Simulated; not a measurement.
# Ca9Pd6, PBE: a self-consistent calculation at fixed positions

Program: an electronic-structure code (development build), plane waves with its own PAW datasets. The cell is a known structure type with other elements put in, then strained and with its atoms displaced. It was generated, and needn't be a real material.

## Input

Lengths are in Å, energies in eV and positions fractional. Keys for the starting density, mixing and convergence are left out.

```yaml
crystal:
  lattice:
    - [4.618107, 2.700206, 5.740705]
    - [-4.388837, 2.631192, 5.588605]
    - [0.054867, -5.202985, 5.605125]
  atoms:
    - { symbol: Ca, position: [0.333511, 0.838266, 0.092271] }
    - { symbol: Ca, position: [0.107353, 0.335161, 0.839441] }
    - { symbol: Ca, position: [0.825238, 0.11518, 0.337406] }
    - { symbol: Ca, position: [0.659356, 0.1605, 0.908874] }
    - { symbol: Ca, position: [0.930114, 0.647565, 0.147217] }
    - { symbol: Ca, position: [0.145421, 0.902577, 0.665271] }
    - { symbol: Pd, position: [0.660187, 0.454029, 0.090999] }
    - { symbol: Pd, position: [0.098604, 0.633237, 0.452638] }
    - { symbol: Pd, position: [0.457534, 0.090677, 0.64631] }
    - { symbol: Pd, position: [0.352931, 0.550416, 0.931036] }
    - { symbol: Pd, position: [0.914245, 0.358338, 0.527347] }
    - { symbol: Pd, position: [0.527285, 0.924285, 0.350009] }
    - { symbol: Ca, position: [0.512889, 0.493846, 0.495029] }
    - { symbol: Ca, position: [0.282025, 0.297291, 0.304931] }
    - { symbol: Ca, position: [0.70641, 0.730681, 0.722014] }
kpoints:
  mp_grid: { grid: [3, 3, 3], shift: [0.5, 0.0, 0.5] }
magnetization:
  spin_polarized: false
scf:
  occupations: { method: fermi_dirac }
  lower_state_search: "off"
hamiltonian:
  pseudopotentials: { kind: paw }
  xc: pbe
basis:
  ecutwfc: 420
```

## Result

- Free energy: -58197.7051 eV per cell, -3879.8470 eV per atom (its zero depends on the PAW datasets)
- Energy extrapolated to zero smearing: -58197.5869 eV per cell
- Valence electrons: 198
- k-points at the start of the run: 14
- Spin: not polarised

Electrons near each atom are the smooth valence density's integral over a sphere (radii in Å: Ca 1.40, Pd 1.40). The spheres may overlap, only waves up to 11 Å⁻¹ are summed, and the values aren't ionic charges.

| Atom | Electrons |
|---|---|
| Ca 1 | 8.45 |
| Ca 2 | 8.40 |
| Ca 3 | 8.44 |
| Ca 4 | 8.40 |
| Ca 5 | 8.43 |
| Ca 6 | 8.39 |
| Pd 7 | 17.25 |
| Pd 8 | 17.25 |
| Pd 9 | 17.26 |
| Pd 10 | 17.25 |
| Pd 11 | 17.25 |
| Pd 12 | 17.21 |
| Ca 13 | 8.46 |
| Ca 14 | 8.55 |
| Ca 15 | 8.45 |

Long-wave Fourier components of the smooth valence density, as its integral over the cell times exp(-iG·r), in electrons:

| h k l | d, Å | Re | Im |
|---|---|---|---|
| 1 0 0 | 7.234 | -21.5 | -2.44 |
| 0 0 1 | 7.094 | -20.8 | -3.78 |
| 0 1 0 | 7.000 | -23.7 | -2.76 |
| 1 1 0 | 5.805 | -8.08 | 0.78 |
| 1 0 1 | 5.784 | -7.83 | 0.61 |
| 0 1 1 | 5.659 | -9.79 | 9.68 |
| 1 1 1 | 5.642 | 28.5 | -2.27 |
| 1 0 -1 | 4.561 | -26.4 | 1.18 |
| 0 1 -1 | 4.503 | -25.3 | -0.27 |
| 1 -1 0 | 4.501 | -36.2 | 0.15 |
| 1 1 -1 | 3.844 | 27.2 | 1.86 |
| 1 -1 1 | 3.802 | 24.2 | 6.65 |
| 1 -1 -1 | 3.800 | 23.3 | -6.76 |
| 2 1 1 | 3.785 | -1.35 | -2.81 |

This state isn't known to be the ground state.
